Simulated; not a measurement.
# Sr4Fe2F2O6, a composed functional: a self-consistent calculation at fixed positions

Program: an electronic-structure code (development build), plane waves with its own PAW datasets. The cell is disordered. It was generated, and needn't be a real material.

## Input

Lengths are in Å, energies in eV and positions fractional. Keys for the starting density, mixing and convergence are left out.

```yaml
crystal:
  lattice:
    - [5.441398, 0.513172, -0.687778]
    - [1.287955, 5.427729, 0.193307]
    - [-0.558927, -0.53435, 7.218993]
  atoms:
    - { symbol: Sr, position: [0.031647, 0.582451, 0.688947] }
    - { symbol: Sr, position: [0.983035, 0.082178, 0.441147] }
    - { symbol: Sr, position: [0.479066, 0.866636, 0.82901] }
    - { symbol: Sr, position: [0.37331, 0.569129, 0.283597] }
    - { symbol: Fe, position: [0.868326, 0.493224, 0.171897] }
    - { symbol: Fe, position: [0.536777, 0.354845, 0.935833] }
    - { symbol: F, position: [0.066312, 0.193992, 0.851144] }
    - { symbol: F, position: [0.432972, 0.204632, 0.608556] }
    - { symbol: O, position: [0.29472, 0.09699, 0.168874] }
    - { symbol: O, position: [0.684919, 0.821091, 0.336267] }
    - { symbol: O, position: [0.616095, 0.101755, 0.164912] }
    - { symbol: O, position: [0.491433, 0.479892, 0.631563] }
    - { symbol: O, position: [0.506224, 0.120963, 0.398768] }
    - { symbol: O, position: [0.03745, 0.929551, 0.924605] }
kpoints:
  mp_grid: { grid: [4, 4, 3], shift: [0.5, 0.5, 0.0] }
magnetization:
  spin_polarized: false
scf:
  occupations: { method: fermi_dirac }
  lower_state_search: "off"
hamiltonian:
  pseudopotentials: { kind: paw }
  xc: { exchange: r2scan, correlation: pbesol }
basis:
  ecutwfc: 500
```

## Result

- Free energy: -28247.4861 eV per cell, -2017.6776 eV per atom (its zero depends on the PAW datasets)
- Energy extrapolated to zero smearing: -28247.2605 eV per cell
- Valence electrons: 122
- k-points at the start of the run: 24
- Spin: not polarised

Electrons near each atom are the smooth valence density's integral over a sphere (radii in Å: Sr 1.40, Fe 1.40, F 0.96, O 0.95). The spheres may overlap, only waves up to 11 Å⁻¹ are summed, and the values aren't ionic charges.

| Atom | Electrons |
|---|---|
| Sr 1 | 8.13 |
| Sr 2 | 8.10 |
| Sr 3 | 8.15 |
| Sr 4 | 8.15 |
| Fe 5 | 15.31 |
| Fe 6 | 15.40 |
| F 7 | 6.73 |
| F 8 | 6.81 |
| O 9 | 5.42 |
| O 10 | 5.56 |
| O 11 | 5.52 |
| O 12 | 5.65 |
| O 13 | 5.52 |
| O 14 | 5.49 |

Long-wave Fourier components of the smooth valence density, as its integral over the cell times exp(-iG·r), in electrons:

| h k l | d, Å | Re | Im |
|---|---|---|---|
| 0 0 1 | 7.103 | 10.4 | -5.22 |
| 0 1 0 | 5.299 | -6.04 | -18.9 |
| 1 0 0 | 5.124 | -15.6 | 3.70 |
| 1 0 -1 | 4.617 | -12.7 | 6.01 |
| 1 1 0 | 4.434 | -2.61 | 2.92 |
| 0 1 1 | 4.269 | -3.35 | -4.87 |
| 0 1 -1 | 4.225 | -8.29 | -6.05 |
| 1 1 -1 | 4.073 | 11.5 | -18.5 |
| 1 0 1 | 3.809 | 13.1 | 1.88 |
| 0 0 2 | 3.551 | -9.93 | 4.98 |
| 1 1 1 | 3.511 | 0.80 | 3.07 |
| 1 0 -2 | 3.238 | -6.12 | 4.49 |
| 1 -1 0 | 3.218 | 3.47 | -18.0 |
| 1 -1 -1 | 3.089 | -2.70 | -21.3 |

This state isn't known to be the ground state.
